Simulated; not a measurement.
# O6Te2, PBE: a self-consistent calculation at fixed positions

Program: an electronic-structure code (development build), plane waves with its own PAW datasets. The cell is a slab in vacuum. It was generated, and needn't be a real material.

## Input

Lengths are in Å, energies in eV and positions fractional. Keys for the starting density, mixing and convergence are left out.

```yaml
crystal:
  lattice:
    - [5.331346, 0.0, 0.0]
    - [-2.394749, 4.436878, 0.0]
    - [0.0, 0.0, 12.852513]
  atoms:
    - { symbol: O, position: [0.951979, 0.666315, 0.219991] }
    - { symbol: O, position: [0.832772, 0.111008, 0.111604] }
    - { symbol: O, position: [0.757306, 0.587253, 0.022406] }
    - { symbol: O, position: [0.29985, 0.037234, 0.060876] }
    - { symbol: O, position: [0.429127, 0.570727, 0.17324] }
    - { symbol: O, position: [0.501736, 0.101841, 0.272616] }
    - { symbol: Te, position: [0.279446, 0.666723, 0.308066] }
    - { symbol: Te, position: [0.639696, 0.357667, 0.140878] }
kpoints:
  mp_grid: { grid: [4, 4, 1], shift: [0.5, 0.5, 0.0] }
magnetization:
  spin_polarized: false
scf:
  occupations: { method: fermi_dirac }
  lower_state_search: "off"
hamiltonian:
  pseudopotentials: { kind: paw }
  xc: pbe
basis:
  ecutwfc: 420
```

## Result

- Free energy: -17349.5401 eV per cell, -2168.6925 eV per atom (its zero depends on the PAW datasets)
- Energy extrapolated to zero smearing: -17349.4072 eV per cell
- Valence electrons: 68
- k-points at the start of the run: 8
- Spin: not polarised

Electrons near each atom are the smooth valence density's integral over a sphere (radii in Å: O 0.95, Te 1.40). The spheres may overlap, only waves up to 11 Å⁻¹ are summed, and the values aren't ionic charges.

| Atom | Electrons |
|---|---|
| O 1 | 5.64 |
| O 2 | 5.40 |
| O 3 | 5.51 |
| O 4 | 5.33 |
| O 5 | 5.63 |
| O 6 | 5.66 |
| Te 7 | 14.03 |
| Te 8 | 15.06 |

Long-wave Fourier components of the smooth valence density, as its integral over the cell times exp(-iG·r), in electrons:

| h k l | d, Å | Re | Im |
|---|---|---|---|
| 0 0 1 | 12.852 | 23.5 | -49.8 |
| 0 0 2 | 6.426 | -16.3 | -20.4 |
| 1 0 0 | 4.692 | -13.8 | 1.65 |
| 1 -1 0 | 4.446 | -12.3 | -12.6 |
| 0 1 0 | 4.437 | -11.7 | 2.83 |
| 1 0 1 | 4.407 | -6.08 | 24.3 |
| 1 0 -1 | 4.407 | -1.28 | 1.92 |
| 0 0 3 | 4.284 | -1.35 | -1.43 |
| 1 -1 1 | 4.202 | -0.43 | -0.93 |
| 1 -1 -1 | 4.202 | 10.3 | -26.4 |
| 0 1 1 | 4.194 | 1.07 | 1.76 |
| 0 1 -1 | 4.194 | -5.84 | -17.4 |
| 1 0 2 | 3.789 | 21.6 | 12.6 |
| 1 0 -2 | 3.789 | -11.1 | 3.71 |

This state isn't known to be the ground state.
